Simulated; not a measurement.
# Mo2Te2Co2O, PBE: a self-consistent calculation at fixed positions

Program: an electronic-structure code (development build), plane waves with its own PAW datasets. The cell is a crystal's, with a point defect. It was generated, and needn't be a real material.

## Input

Lengths are in Å, energies in eV and positions fractional. Keys for the starting density, mixing and convergence are left out.

```yaml
crystal:
  lattice:
    - [5.539402, -0.087319, -0.02849]
    - [-0.084135, 5.223474, -0.016365]
    - [-0.048052, -0.028646, 9.186708]
  atoms:
    - { symbol: Mo, position: [0.999537, 0.984989, 0.549925], spin: 2.0 }
    - { symbol: Mo, position: [0.514896, 0.518466, 0.450422], spin: -2.0 }
    - { symbol: Te, position: [0.965327, 0.98444, 0.007498] }
    - { symbol: Te, position: [0.52578, 0.539668, 0.977524] }
    - { symbol: Co, position: [0.049088, 0.50395, 0.261238], spin: 3.0 }
    - { symbol: Co, position: [0.496947, 0.026217, 0.739964], spin: -3.0 }
    - { symbol: O, position: [0.006937, 0.570151, 0.792257] }
kpoints:
  mp_grid: { grid: [3, 4, 2], shift: [0.5, 0.0, 0.5] }
magnetization:
  spin_polarized: true
scf:
  occupations: { method: fermi_dirac }
hamiltonian:
  pseudopotentials: { kind: paw }
  xc: pbe
basis:
  ecutwfc: 420
```

## Result

- Free energy: -34671.7420 eV per cell, -4953.1060 eV per atom (its zero depends on the PAW datasets)
- Energy extrapolated to zero smearing: -34671.5942 eV per cell
- Valence electrons: 100
- k-points at the start of the run: 12
- Spin: collinear
- Total spin moment of the cell: about -1.4 μB

Electrons near each atom are the smooth valence density's integral over a sphere (radii in Å: Mo 1.40, Te 1.40, Co 1.39, O 0.95). The spheres may overlap, only waves up to 11 Å⁻¹ are summed, and the values aren't ionic charges. The spin moments are the program's own, from other spheres that don't overlap.

| Atom | Electrons | Spin moment, μB |
|---|---|---|
| Mo 1 | 11.99 | 3.62 |
| Mo 2 | 12.03 | -3.64 |
| Te 3 | 13.76 | -0.10 |
| Te 4 | 13.76 | -0.04 |
| Co 5 | 15.69 | 2.21 |
| Co 6 | 15.66 | -2.24 |
| O 7 | 5.20 | -1.09 |

Long-wave Fourier components of the smooth valence density, as its integral over the cell times exp(-iG·r), in electrons:

| h k l | d, Å | Re | Im |
|---|---|---|---|
| 0 0 1 | 9.186 | 4.41 | 7.11 |
| 1 0 0 | 5.537 | 4.77 | 0.93 |
| 0 1 0 | 5.221 | -4.87 | 7.11 |
| 1 0 -1 | 4.764 | 5.12 | 23.3 |
| 1 0 1 | 4.720 | -2.54 | -15.2 |
| 0 0 2 | 4.593 | 7.52 | 5.16 |
| 0 1 -1 | 4.552 | -0.95 | -25.5 |
| 0 1 1 | 4.527 | -0.45 | 31.0 |
| 1 -1 0 | 3.861 | 9.47 | 1.12 |
| 1 1 0 | 3.740 | 7.80 | 6.82 |
| 1 -1 -1 | 3.562 | -3.47 | 5.83 |
| 1 -1 1 | 3.556 | 13.0 | -1.48 |
| 1 0 -2 | 3.554 | -3.24 | 17.3 |
| 1 0 2 | 3.517 | -3.34 | 0.95 |

This state isn't known to be the ground state.
